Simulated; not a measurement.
# K4CdP2, r2SCAN: a self-consistent calculation at fixed positions

Program: an electronic-structure code (development build), plane waves with its own PAW datasets. The cell is a known structure type with other elements put in, at an estimated volume. It was generated, and needn't be a real material.

## Input

Lengths are in Å, energies in eV and positions fractional. Keys for the starting density, mixing and convergence are left out.

```yaml
crystal:
  lattice:
    - [2.871145, 4.972968, 0.0]
    - [-2.871145, 4.972968, 0.0]
    - [0.0, -3.315309, 9.105371]
  atoms:
    - { symbol: K, position: [0.3891, 0.3891, 0.1673] }
    - { symbol: K, position: [0.6109, 0.6109, 0.8327] }
    - { symbol: Cd, position: [0.0, 0.0, 0.0] }
    - { symbol: P, position: [0.0883, 0.0883, 0.2649] }
    - { symbol: P, position: [0.9117, 0.9117, 0.7351] }
    - { symbol: K, position: [0.208, 0.208, 0.624] }
    - { symbol: K, position: [0.792, 0.792, 0.376] }
kpoints:
  mp_grid: { grid: [4, 4, 2], shift: [0.5, 0.5, 0.0] }
magnetization:
  spin_polarized: false
scf:
  occupations: { method: fermi_dirac }
  lower_state_search: "off"
hamiltonian:
  pseudopotentials: { kind: paw }
  xc: r2scan
basis:
  ecutwfc: 500
```

## Result

- Free energy: -15959.7290 eV per cell, -2279.9613 eV per atom (its zero depends on the PAW datasets)
- Energy extrapolated to zero smearing: -15959.7288 eV per cell
- Valence electrons: 66
- k-points at the start of the run: 12
- Spin: not polarised

Electrons near each atom are the smooth valence density's integral over a sphere (radii in Å: K 1.40, Cd 1.40, P 1.39). The spheres may overlap, only waves up to 11 Å⁻¹ are summed, and the values aren't ionic charges.

| Atom | Electrons |
|---|---|
| K 1 | 7.83 |
| K 2 | 7.83 |
| Cd 3 | 18.89 |
| P 4 | 4.35 |
| P 5 | 4.35 |
| K 6 | 7.83 |
| K 7 | 7.83 |

Long-wave Fourier components of the smooth valence density, as its integral over the cell times exp(-iG·r), in electrons:

| h k l | d, Å | Re | Im |
|---|---|---|---|
| 0 0 1 | 9.105 | 14.6 | 0.00 |
| 1 1 -1 | 4.893 | 16.4 | 0.00 |
| 0 1 0 | 4.893 | 16.4 | 0.00 |
| 1 0 0 | 4.893 | 16.4 | 0.00 |
| 1 1 0 | 4.673 | 10.6 | 0.00 |
| 0 1 -1 | 4.673 | 10.6 | 0.00 |
| 1 0 -1 | 4.673 | 10.6 | 0.00 |
| 0 0 2 | 4.553 | 2.78 | 0.00 |
| 1 1 -2 | 4.020 | 6.53 | 0.00 |
| 0 1 1 | 4.020 | 6.53 | 0.00 |
| 1 0 1 | 4.020 | 6.53 | 0.00 |
| 0 1 -2 | 3.678 | 32.7 | 0.00 |
| 1 0 -2 | 3.678 | 32.7 | 0.00 |
| 1 1 1 | 3.678 | 32.7 | 0.00 |

This state isn't known to be the ground state.
